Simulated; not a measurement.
# Ti4O4H4F4, PBE +U: a self-consistent calculation at fixed positions

Program: an electronic-structure code (development build), plane waves with its own PAW datasets. The cell is a known structure type with other elements put in, at an estimated volume. It was generated, and needn't be a real material.

## Input

Lengths are in Å, energies in eV and positions fractional. Keys for the starting density, mixing and convergence are left out.

```yaml
crystal:
  lattice:
    - [9.98981986, 0.0, 0.0]
    - [0.0, 3.02981519, 0.0]
    - [0.0, 0.0, 4.61133816]
  atoms:
    - { symbol: Ti, position: [0.1322, 0.75, 0.5109], spin: 1.0 }
    - { symbol: Ti, position: [0.3678, 0.25, 0.0109], spin: -1.0 }
    - { symbol: Ti, position: [0.6322, 0.75, 0.9891], spin: 1.0 }
    - { symbol: Ti, position: [0.8678, 0.25, 0.4891], spin: -1.0 }
    - { symbol: O, position: [0.4517, 0.75, 0.7816] }
    - { symbol: O, position: [0.0483, 0.25, 0.2816] }
    - { symbol: O, position: [0.9517, 0.75, 0.7184] }
    - { symbol: O, position: [0.5483, 0.25, 0.2184] }
    - { symbol: H, position: [0.9247, 0.75, 0.916] }
    - { symbol: H, position: [0.5753, 0.25, 0.416] }
    - { symbol: H, position: [0.4247, 0.75, 0.584] }
    - { symbol: H, position: [0.0753, 0.25, 0.084] }
    - { symbol: F, position: [0.2047, 0.25, 0.7473] }
    - { symbol: F, position: [0.2953, 0.75, 0.2473] }
    - { symbol: F, position: [0.7047, 0.25, 0.7527] }
    - { symbol: F, position: [0.7953, 0.75, 0.2527] }
kpoints:
  mp_grid: { grid: [2, 6, 4], shift: [0.5, 0.0, 0.0] }
magnetization:
  spin_polarized: true
scf:
  occupations: { method: fermi_dirac }
hamiltonian:
  pseudopotentials: { kind: paw }
  xc: pbe
  hubbard:
    projectors: all-electron-ortho-atomic
    sites: [{ species: Ti, l: d, u: 7.19, j: 0.8 }]
basis:
  ecutwfc: 420
```

## Result

- Free energy: -15562.6801 eV per cell, -972.6675 eV per atom (its zero depends on the PAW datasets)
- Energy extrapolated to zero smearing: -15562.6801 eV per cell
- Valence electrons: 104
- k-points at the start of the run: 12
- Spin: collinear
- Total spin moment of the cell: about 0.0 μB

Electrons near each atom are the smooth valence density's integral over a sphere (radii in Å: Ti 1.40, O 0.95, H 0.66, F 0.96). The spheres may overlap, only waves up to 11 Å⁻¹ are summed, and the values aren't ionic charges. The spin moments are the program's own, from other spheres that don't overlap.

| Atom | Electrons | Spin moment, μB |
|---|---|---|
| Ti 1 | 11.71 | 1.30 |
| Ti 2 | 11.71 | -1.30 |
| Ti 3 | 11.71 | 1.30 |
| Ti 4 | 11.71 | -1.30 |
| O 5 | 6.04 | 0.00 |
| O 6 | 6.04 | 0.00 |
| O 7 | 6.04 | 0.00 |
| O 8 | 6.04 | 0.00 |
| H 9 | 1.11 | 0.00 |
| H 10 | 1.11 | 0.00 |
| H 11 | 1.11 | 0.00 |
| H 12 | 1.11 | 0.00 |
| F 13 | 6.85 | 0.01 |
| F 14 | 6.85 | -0.01 |
| F 15 | 6.85 | 0.01 |
| F 16 | 6.85 | -0.01 |

Long-wave Fourier components of the smooth valence density, as its integral over the cell times exp(-iG·r), in electrons:

| h k l | d, Å | Re | Im |
|---|---|---|---|
| 2 0 0 | 4.995 | -5.31 | 0.00 |
| 1 0 1 | 4.187 | -26.3 | 0.00 |
| 1 0 -1 | 4.187 | -26.3 | 0.00 |
| 2 0 1 | 3.388 | 2.80 | 0.00 |
| 2 0 -1 | 3.388 | -2.80 | 0.00 |
| 3 0 1 | 2.700 | 20.3 | 0.00 |
| 3 0 -1 | 2.700 | 20.3 | 0.00 |
| 2 1 0 | 2.591 | 4.68 | 0.00 |
| 2 -1 0 | 2.591 | -4.68 | 0.00 |
| 0 1 1 | 2.532 | 1.43 | 0.00 |
| 0 1 -1 | 2.532 | -1.43 | 0.00 |
| 4 0 0 | 2.498 | -12.1 | 0.00 |
| 1 1 1 | 2.454 | -17.7 | 0.00 |
| 1 1 -1 | 2.454 | -17.7 | 0.00 |

This state isn't known to be the ground state.
